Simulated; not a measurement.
# N2Hf2Br2, r2SCAN: a self-consistent calculation at fixed positions

Program: an electronic-structure code (development build), plane waves with its own PAW datasets. The cell is a known structure type with other elements put in, then strained and with its atoms displaced. It was generated, and needn't be a real material.

## Input

Lengths are in Å, energies in eV and positions fractional. Keys for the starting density, mixing and convergence are left out.

```yaml
crystal:
  lattice:
    - [3.889282, 0.003432, -0.046709]
    - [0.003432, 3.936923, -0.077628]
    - [-0.094152, -0.156477, 7.950516]
  atoms:
    - { symbol: "N", position: [0.026853, 0.974728, 0.990491] }
    - { symbol: "N", position: [0.494972, 0.499586, 0.999839] }
    - { symbol: Hf, position: [0.983228, 0.4972, 0.146159] }
    - { symbol: Hf, position: [0.525781, 0.001067, 0.865621] }
    - { symbol: Br, position: [0.991381, 0.489052, 0.6453] }
    - { symbol: Br, position: [0.473885, 0.984709, 0.335037] }
kpoints:
  mp_grid: { grid: [5, 5, 3], shift: [0.0, 0.0, 0.0] }
magnetization:
  spin_polarized: false
scf:
  occupations: { method: fermi_dirac }
  lower_state_search: "off"
hamiltonian:
  pseudopotentials: { kind: paw }
  xc: r2scan
basis:
  ecutwfc: 500
```

## Result

- Free energy: -37830.0288 eV per cell, -6305.0048 eV per atom (its zero depends on the PAW datasets)
- Energy extrapolated to zero smearing: -37830.0288 eV per cell
- Valence electrons: 76
- k-points at the start of the run: 38
- Spin: not polarised

Electrons near each atom are the smooth valence density's integral over a sphere (radii in Å: N 1.02, Hf 1.40, Br 1.40). The spheres may overlap, only waves up to 11 Å⁻¹ are summed, and the values aren't ionic charges.

| Atom | Electrons |
|---|---|
| N 1 | 4.93 |
| N 2 | 4.93 |
| Hf 3 | 23.73 |
| Hf 4 | 23.86 |
| Br 5 | 6.08 |
| Br 6 | 6.11 |

Long-wave Fourier components of the smooth valence density, as its integral over the cell times exp(-iG·r), in electrons:

| h k l | d, Å | Re | Im |
|---|---|---|---|
| 0 0 1 | 7.944 | 33.4 | -1.23 |
| 0 0 2 | 3.972 | -2.04 | 0.65 |
| 0 1 0 | 3.935 | -0.08 | 0.28 |
| 1 0 0 | 3.889 | 0.16 | 4.01 |
| 0 1 -1 | 3.582 | 1.11 | -23.0 |
| 1 0 -1 | 3.526 | -0.08 | 25.1 |
| 0 1 1 | 3.472 | 1.71 | 23.4 |
| 1 0 1 | 3.460 | -2.78 | -19.7 |
| 0 1 -2 | 2.852 | 2.42 | -37.6 |
| 1 0 -2 | 2.812 | -1.52 | 35.3 |
| 1 1 0 | 2.767 | -30.5 | -0.08 |
| 1 -1 0 | 2.764 | -30.8 | 0.00 |
| 1 0 2 | 2.746 | -2.33 | -36.9 |
| 0 1 2 | 2.742 | 1.17 | 37.3 |

This state isn't known to be the ground state.
